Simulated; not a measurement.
# CdClO2, a composed functional: a self-consistent calculation at fixed positions

Program: an electronic-structure code (development build), plane waves with its own PAW datasets. The system is an isolated atom, molecule or cluster in a periodic box.

## Input

Lengths are in Å, energies in eV and positions fractional. Keys for the starting density, mixing and convergence are left out.

```yaml
crystal:
  lattice:
    - [11.179666, 0.0, 0.0]
    - [0.0, 11.080294, 0.0]
    - [0.0, 0.0, 10.772121]
  atoms:
    - { symbol: Cd, position: [0.494045366, 0.463603722, 0.414908997] }
    - { symbol: Cl, position: [0.625635094, 0.488987688, 0.611471637] }
    - { symbol: O, position: [0.431039551, 0.622277666, 0.388528363] }
    - { symbol: O, position: [0.374364906, 0.377722334, 0.46551403] }
kpoints:
  mp_grid: { grid: [1, 1, 1], shift: [0.0, 0.0, 0.0] }
magnetization:
  spin_polarized: true
scf:
  occupations: { method: gaussian, width: 0.023 }
hamiltonian:
  pseudopotentials: { kind: paw }
  xc:
    exchange: { pbe: { weight: 1.0, kappa: 0.505, mu: 0.1087 } }
    correlation: lyp
basis:
  ecutwfc: 420
```

## Result

- Free energy: -10317.5247 eV per cell, -2579.3812 eV per atom (its zero depends on the PAW datasets)
- Energy extrapolated to zero smearing: -10317.5247 eV per cell
- Valence electrons: 39
- k-points at the start of the run: 1
- Spin: collinear
- Total spin moment of the cell: about 3.0 μB

Electrons near each atom are the smooth valence density's integral over a sphere (radii in Å: Cd 1.40, Cl 1.28, O 0.95). The spheres may overlap, only waves up to 11 Å⁻¹ are summed, and the values aren't ionic charges. The spin moments are the program's own, from other spheres that don't overlap.

| Atom | Electrons | Spin moment, μB |
|---|---|---|
| Cd 1 | 19.47 | 0.20 |
| Cl 2 | 5.99 | 0.32 |
| O 3 | 5.28 | 1.09 |
| O 4 | 5.45 | 0.91 |

Long-wave Fourier components of the smooth valence density, as its integral over the cell times exp(-iG·r), in electrons:

| h k l | d, Å | Re | Im |
|---|---|---|---|
| 1 0 0 | 11.180 | -33.3 | -2.70 |
| 0 1 0 | 11.080 | -33.7 | -4.73 |
| 0 0 1 | 10.772 | -31.8 | -10.3 |
| 1 1 0 | 7.870 | 28.0 | 4.49 |
| 1 -1 0 | 7.870 | 30.1 | -2.73 |
| 1 0 1 | 7.757 | 21.5 | 13.6 |
| 1 0 -1 | 7.757 | 32.9 | -7.57 |
| 0 1 1 | 7.724 | 27.5 | 13.2 |
| 0 1 -1 | 7.724 | 27.5 | -3.70 |
| 1 1 1 | 6.355 | -17.4 | -14.2 |
| 1 1 -1 | 6.355 | -27.2 | 4.08 |
| 1 -1 1 | 6.355 | -20.4 | -6.53 |
| 1 -1 -1 | 6.355 | -29.8 | 11.0 |
| 2 0 0 | 5.590 | 20.6 | 5.29 |

This state isn't known to be the ground state.
